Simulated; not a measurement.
# Br6Pr2, PBE: a self-consistent calculation at fixed positions

Program: an electronic-structure code (development build), plane waves with its own PAW datasets. The cell is a slab in vacuum. It was generated, and needn't be a real material.

## Input

Lengths are in Å, energies in eV and positions fractional. Keys for the starting density, mixing and convergence are left out.

```yaml
crystal:
  lattice:
    - [4.338779, 0.0, 0.0]
    - [0.065657, -7.592256, 0.0]
    - [0.0, 0.0, 22.41807047]
  atoms:
    - { symbol: Br, position: [0.229111, 0.329784, 0.50217173] }
    - { symbol: Br, position: [0.735408, 0.433019, 0.37915841] }
    - { symbol: Br, position: [0.205399, 0.727084, 0.59371693] }
    - { symbol: Br, position: [0.718888, 0.392562, 0.62084159] }
    - { symbol: Br, position: [0.221725, 0.757605, 0.43490257] }
    - { symbol: Br, position: [0.713805, 0.002125, 0.52559508] }
    - { symbol: Pr, position: [0.223736, 0.116487, 0.61140094] }
    - { symbol: Pr, position: [0.719611, 0.620404, 0.51467363] }
kpoints:
  mp_grid: { grid: [4, 3, 1], shift: [0.5, 0.0, 0.0] }
magnetization:
  spin_polarized: false
scf:
  occupations: { method: fermi_dirac }
  lower_state_search: "off"
hamiltonian:
  pseudopotentials: { kind: paw }
  xc: pbe
efield:
  axis: 3
  dipole_correction: true
basis:
  ecutwfc: 420
```

## Result

- Free energy: -30578.2157 eV per cell, -3822.2770 eV per atom (its zero depends on the PAW datasets)
- Energy extrapolated to zero smearing: -30577.6364 eV per cell
- Valence electrons: 68
- k-points at the start of the run: 6
- Spin: not polarised

Electrons near each atom are the smooth valence density's integral over a sphere (radii in Å: Br 1.40, Pr 1.40). The spheres may overlap, only waves up to 11 Å⁻¹ are summed, and the values aren't ionic charges.

| Atom | Electrons |
|---|---|
| Br 1 | 6.09 |
| Br 2 | 5.89 |
| Br 3 | 6.19 |
| Br 4 | 6.15 |
| Br 5 | 6.03 |
| Br 6 | 6.13 |
| Pr 7 | 10.41 |
| Pr 8 | 10.36 |

Long-wave Fourier components of the smooth valence density, as its integral over the cell times exp(-iG·r), in electrons:

| h k l | d, Å | Re | Im |
|---|---|---|---|
| 0 0 1 | 22.418 | -58.2 | 11.5 |
| 0 0 2 | 11.209 | 34.4 | -17.4 |
| 0 1 0 | 7.592 | -7.81 | 0.61 |
| 0 0 3 | 7.473 | -9.38 | 15.8 |
| 0 1 1 | 7.191 | 10.5 | 2.77 |
| 0 1 -1 | 7.191 | 2.62 | -7.64 |
| 0 1 2 | 6.286 | -9.56 | -1.27 |
| 0 1 -2 | 6.286 | 1.90 | 14.0 |
| 0 0 4 | 5.604 | -5.53 | -8.89 |
| 0 1 3 | 5.326 | 6.41 | -2.78 |
| 0 1 -3 | 5.326 | -2.87 | -15.3 |
| 0 1 4 | 4.509 | -3.42 | 5.75 |
| 0 1 -4 | 4.509 | -0.12 | 10.2 |
| 0 0 5 | 4.484 | 6.90 | 1.27 |

This state isn't known to be the ground state.
